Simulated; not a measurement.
# Ir2As2, PBE +U: a self-consistent calculation at fixed positions

Program: an electronic-structure code (development build), plane waves with its own PAW datasets. The cell is a known structure type with other elements put in, at an estimated volume. It was generated, and needn't be a real material.

## Input

Lengths are in Å, energies in eV and positions fractional. Keys for the starting density, mixing and convergence are left out.

```yaml
crystal:
  lattice:
    - [5.18999222, 2.59499611, 2.59499611]
    - [2.59499611, 5.18999222, 2.59499611]
    - [2.59499611, 2.59499611, 5.18999222]
  atoms:
    - { symbol: Ir, position: [0.0, 0.0, 0.0], spin: 1.0 }
    - { symbol: Ir, position: [0.5, 0.5, 0.5], spin: 1.0 }
    - { symbol: As, position: [0.25, 0.25, 0.25] }
    - { symbol: As, position: [0.75, 0.75, 0.75] }
kpoints:
  mp_grid: { grid: [6, 6, 6], shift: [0.0, 0.0, 0.0] }
magnetization:
  spin_polarized: true
scf:
  occupations: { method: fermi_dirac }
hamiltonian:
  pseudopotentials: { kind: paw }
  xc: pbe
  hubbard:
    sites: [{ species: Ir, l: d, u_eff: 3.7 }]
    projectors: all-electron-ortho-atomic
basis:
  ecutwfc: 420
```

## Result

- Free energy: -33576.8363 eV per cell, -8394.2091 eV per atom (its zero depends on the PAW datasets)
- Energy extrapolated to zero smearing: -33576.8043 eV per cell
- Valence electrons: 64
- k-points at the start of the run: 32
- Spin: collinear, with every site's spin moment under 0.01 μB

Electrons near each atom are the smooth valence density's integral over a sphere (radii in Å: Ir 1.40, As 1.40). The spheres may overlap, only waves up to 11 Å⁻¹ are summed, and the values aren't ionic charges.

| Atom | Electrons |
|---|---|
| Ir 1 | 16.07 |
| Ir 2 | 16.07 |
| As 3 | 14.15 |
| As 4 | 14.15 |

Long-wave Fourier components of the smooth valence density, as its integral over the cell times exp(-iG·r), in electrons:

| h k l | d, Å | Re | Im |
|---|---|---|---|
| 0 1 1 | 2.996 | 0.08 | 0.00 |
| 2 2 2 | 2.996 | 0.08 | 0.00 |
| 1 0 1 | 2.996 | 0.08 | 0.00 |
| 1 1 0 | 2.996 | 0.08 | 0.00 |
| 1 1 2 | 2.595 | 34.9 | 0.00 |
| 1 2 1 | 2.595 | 34.9 | 0.00 |
| 2 1 1 | 2.595 | 34.9 | 0.00 |
| 1 0 -1 | 1.835 | 22.7 | 0.00 |
| 2 3 3 | 1.835 | 22.7 | 0.00 |
| 1 -1 0 | 1.835 | 22.7 | 0.00 |
| 3 3 2 | 1.835 | 22.7 | 0.00 |
| 0 1 -1 | 1.835 | 22.7 | 0.00 |
| 3 2 3 | 1.835 | 22.7 | 0.00 |
| 3 4 3 | 1.565 | -4.29 | 0.00 |

This state isn't known to be the ground state.
